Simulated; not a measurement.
# Fe2Ti2O6, PBE: a self-consistent calculation at fixed positions

Program: an electronic-structure code (development build), plane waves with its own PAW datasets. The cell matches entry 9010912 of the Crystallography Open Database, at 0.973 times its volume per atom.

## Input

Lengths are in Å, energies in eV and positions fractional. Keys for the starting density, mixing and convergence are left out.

```yaml
crystal:
  lattice:
    - [2.5212639, 1.45565442, 4.65493073]
    - [-2.5212639, 1.45565442, 4.65493073]
    - [0.0, -2.91130884, 4.65493073]
  atoms:
    - { symbol: Fe, position: [0.35543, 0.35543, 0.35543], spin: 4.0 }
    - { symbol: Fe, position: [0.64457, 0.64457, 0.64457], spin: 4.0 }
    - { symbol: Ti, position: [0.14643, 0.14643, 0.14643], spin: 1.0 }
    - { symbol: Ti, position: [0.85357, 0.85357, 0.85357], spin: 1.0 }
    - { symbol: O, position: [0.56215, 0.95132, 0.22147], spin: 0.0 }
    - { symbol: O, position: [0.22147, 0.56215, 0.95132], spin: 0.0 }
    - { symbol: O, position: [0.95132, 0.22147, 0.56215], spin: 0.0 }
    - { symbol: O, position: [0.43785, 0.04868, 0.77853], spin: 0.0 }
    - { symbol: O, position: [0.77853, 0.43785, 0.04868], spin: 0.0 }
    - { symbol: O, position: [0.04868, 0.77853, 0.43785], spin: 0.0 }
kpoints:
  mp_grid: { grid: [4, 4, 4], shift: [0.5, 0.5, 0.5] }
magnetization:
  spin_polarized: true
scf:
  occupations: { method: fermi_dirac, width: 0.0118 }
hamiltonian:
  pseudopotentials: { kind: paw }
  xc: pbe
basis:
  ecutwfc: 420
```

## Result

- Free energy: -17371.9442 eV per cell, -1737.1944 eV per atom (its zero depends on the PAW datasets)
- Energy extrapolated to zero smearing: -17371.9424 eV per cell
- Valence electrons: 92
- k-points at the start of the run: 12
- Spin: collinear
- Total spin moment of the cell: about 8.0 μB

Electrons near each atom are the smooth valence density's integral over a sphere (radii in Å: Fe 1.40, Ti 1.40, O 0.95). The spheres may overlap, only waves up to 11 Å⁻¹ are summed, and the values aren't ionic charges. The spin moments are the program's own, from other spheres that don't overlap.

| Atom | Electrons | Spin moment, μB |
|---|---|---|
| Fe 1 | 15.50 | 3.36 |
| Fe 2 | 15.50 | 3.36 |
| Ti 3 | 12.23 | 0.03 |
| Ti 4 | 12.23 | 0.03 |
| O 5 | 5.77 | 0.09 |
| O 6 | 5.77 | 0.09 |
| O 7 | 5.77 | 0.09 |
| O 8 | 5.77 | 0.09 |
| O 9 | 5.77 | 0.09 |
| O 10 | 5.77 | 0.09 |

Long-wave Fourier components of the smooth valence density, as its integral over the cell times exp(-iG·r), in electrons:

| h k l | d, Å | Re | Im |
|---|---|---|---|
| 1 1 1 | 4.655 | 4.36 | 0.00 |
| 0 1 0 | 4.168 | -3.16 | 0.00 |
| 0 0 1 | 4.168 | -3.16 | 0.00 |
| 1 0 0 | 4.168 | -3.16 | 0.00 |
| 0 1 1 | 3.703 | -13.7 | 0.00 |
| 1 0 1 | 3.703 | -13.7 | 0.00 |
| 1 1 0 | 3.703 | -13.7 | 0.00 |
| 1 2 1 | 2.727 | -27.9 | 0.00 |
| 1 1 2 | 2.727 | -27.9 | 0.00 |
| 2 1 1 | 2.727 | -27.9 | 0.00 |
| 0 1 -1 | 2.521 | 21.4 | 0.00 |
| 1 0 -1 | 2.521 | 21.4 | 0.00 |
| 1 -1 0 | 2.521 | 21.4 | 0.00 |
| 1 2 2 | 2.353 | 0.88 | 0.00 |

This state isn't known to be the ground state.
